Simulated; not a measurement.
# PbPdAu, BLYP: a self-consistent calculation at fixed positions

Program: an electronic-structure code (development build), plane waves with its own PAW datasets. The cell is a known structure type with other elements put in, then strained and with its atoms displaced. It was generated, and needn't be a real material.

## Input

Lengths are in Å, energies in eV and positions fractional. Keys for the starting density, mixing and convergence are left out.

```yaml
crystal:
  lattice:
    - [0.001692, 3.11352, 3.14635]
    - [3.204462, -0.021431, 3.169473]
    - [3.195566, 3.127746, -0.012535]
  atoms:
    - { symbol: Pb, position: [0.927541, 0.030785, 0.041472] }
    - { symbol: Pd, position: [0.572176, 0.475612, 0.413329] }
    - { symbol: Au, position: [0.295081, 0.194783, 0.331148] }
kpoints:
  mp_grid: { grid: [5, 5, 5], shift: [0.5, 0.5, 0.5] }
magnetization:
  spin_polarized: false
scf:
  occupations: { method: fermi_dirac, width: 0.078 }
  lower_state_search: "off"
hamiltonian:
  pseudopotentials: { kind: paw }
  xc: blyp
basis:
  ecutwfc: 420
```

## Result

- Free energy: -32095.9348 eV per cell, -10698.6449 eV per atom (its zero depends on the PAW datasets)
- Energy extrapolated to zero smearing: -32095.9182 eV per cell
- Valence electrons: 51
- k-points at the start of the run: 63
- Spin: not polarised

Electrons near each atom are the smooth valence density's integral over a sphere (radii in Å: Pb 1.40, Pd 1.40, Au 1.40). The spheres may overlap, only waves up to 11 Å⁻¹ are summed, and the values aren't ionic charges.

| Atom | Electrons |
|---|---|
| Pb 1 | 12.36 |
| Pd 2 | 17.50 |
| Au 3 | 18.33 |

Long-wave Fourier components of the smooth valence density, as its integral over the cell times exp(-iG·r), in electrons:

| h k l | d, Å | Re | Im |
|---|---|---|---|
| 0 1 0 | 3.675 | 0.21 | -16.6 |
| 0 0 1 | 3.661 | -9.40 | -21.1 |
| 1 1 1 | 3.641 | 1.81 | 8.98 |
| 1 0 0 | 3.639 | -7.80 | -3.25 |
| 0 1 1 | 3.199 | 4.32 | 6.46 |
| 1 1 0 | 3.164 | 7.00 | -2.36 |
| 1 0 1 | 3.131 | 11.2 | 11.3 |
| 1 2 1 | 2.253 | 21.7 | 1.59 |
| 1 0 -1 | 2.246 | 16.8 | -2.09 |
| 1 -1 0 | 2.240 | 18.0 | -6.86 |
| 0 1 -1 | 2.238 | 18.7 | 3.37 |
| 1 1 2 | 2.235 | 15.9 | -1.99 |
| 2 1 1 | 2.213 | 19.1 | -5.11 |
| 0 2 1 | 1.928 | -2.67 | -1.23 |

This state isn't known to be the ground state.
